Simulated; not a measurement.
# O4F2K2S2, r2SCAN: a self-consistent calculation at fixed positions

Program: an electronic-structure code (development build), plane waves with its own PAW datasets. The cell is a crystal's, with a point defect. It was generated, and needn't be a real material.

## Input

Lengths are in Å, energies in eV and positions fractional. Keys for the starting density, mixing and convergence are left out.

```yaml
crystal:
  lattice:
    - [6.889786, 0.011136, -0.054158]
    - [0.009058, 5.587085, 0.052573]
    - [-1.43831, 0.03892, 4.410856]
  atoms:
    - { symbol: O, position: [0.693594, 0.042596, 0.315077] }
    - { symbol: F, position: [0.312722, 0.535639, 0.660433] }
    - { symbol: O, position: [0.307925, 0.961331, 0.68175] }
    - { symbol: O, position: [0.686399, 0.471698, 0.331981] }
    - { symbol: K, position: [0.274821, 0.235826, 0.152548] }
    - { symbol: K, position: [0.710472, 0.754239, 0.821148] }
    - { symbol: O, position: [0.876571, 0.254774, 0.777014] }
    - { symbol: F, position: [0.111261, 0.75206, 0.201498] }
    - { symbol: S, position: [0.833213, 0.24071, 0.430806] }
    - { symbol: S, position: [0.167012, 0.744459, 0.586229] }
kpoints:
  mp_grid: { grid: [3, 3, 4], shift: [0.5, 0.5, 0.5] }
magnetization:
  spin_polarized: false
scf:
  occupations: { method: methfessel_paxton, width: 0.049 }
  lower_state_search: "off"
hamiltonian:
  pseudopotentials: { kind: paw }
  xc: r2scan
basis:
  ecutwfc: 500
```

## Result

- Free energy: -8790.0261 eV per cell, -879.0026 eV per atom (its zero depends on the PAW datasets)
- Energy extrapolated to zero smearing: -8790.0261 eV per cell
- Valence electrons: 68
- k-points at the start of the run: 18
- Spin: not polarised

Electrons near each atom are the smooth valence density's integral over a sphere (radii in Å: O 0.95, F 0.96, K 1.40, S 1.32). The spheres may overlap, only waves up to 11 Å⁻¹ are summed, and the values aren't ionic charges.

| Atom | Electrons |
|---|---|
| O 1 | 5.97 |
| F 2 | 6.89 |
| O 3 | 5.79 |
| O 4 | 5.79 |
| K 5 | 7.83 |
| K 6 | 7.84 |
| O 7 | 5.86 |
| F 8 | 6.74 |
| S 9 | 8.19 |
| S 10 | 7.59 |

Long-wave Fourier components of the smooth valence density, as its integral over the cell times exp(-iG·r), in electrons:

| h k l | d, Å | Re | Im |
|---|---|---|---|
| 1 0 0 | 6.533 | 2.14 | -0.60 |
| 0 1 0 | 5.586 | -0.14 | 0.89 |
| 0 0 1 | 4.399 | -7.36 | 0.54 |
| 1 0 -1 | 4.343 | -1.37 | 0.25 |
| 1 1 0 | 4.265 | 6.37 | 0.36 |
| 1 -1 0 | 4.227 | -5.14 | 0.34 |
| 0 1 1 | 3.488 | -4.48 | -1.11 |
| 1 -1 -1 | 3.450 | 19.6 | -1.84 |
| 0 1 -1 | 3.425 | 7.97 | 1.22 |
| 1 1 -1 | 3.408 | -19.7 | 0.09 |
| 2 0 0 | 3.267 | -25.5 | -1.21 |
| 1 0 1 | 3.207 | 4.35 | -2.10 |
| 2 0 -1 | 3.144 | 19.7 | -0.29 |
| 2 1 0 | 2.831 | 13.7 | 0.30 |

This state isn't known to be the ground state.
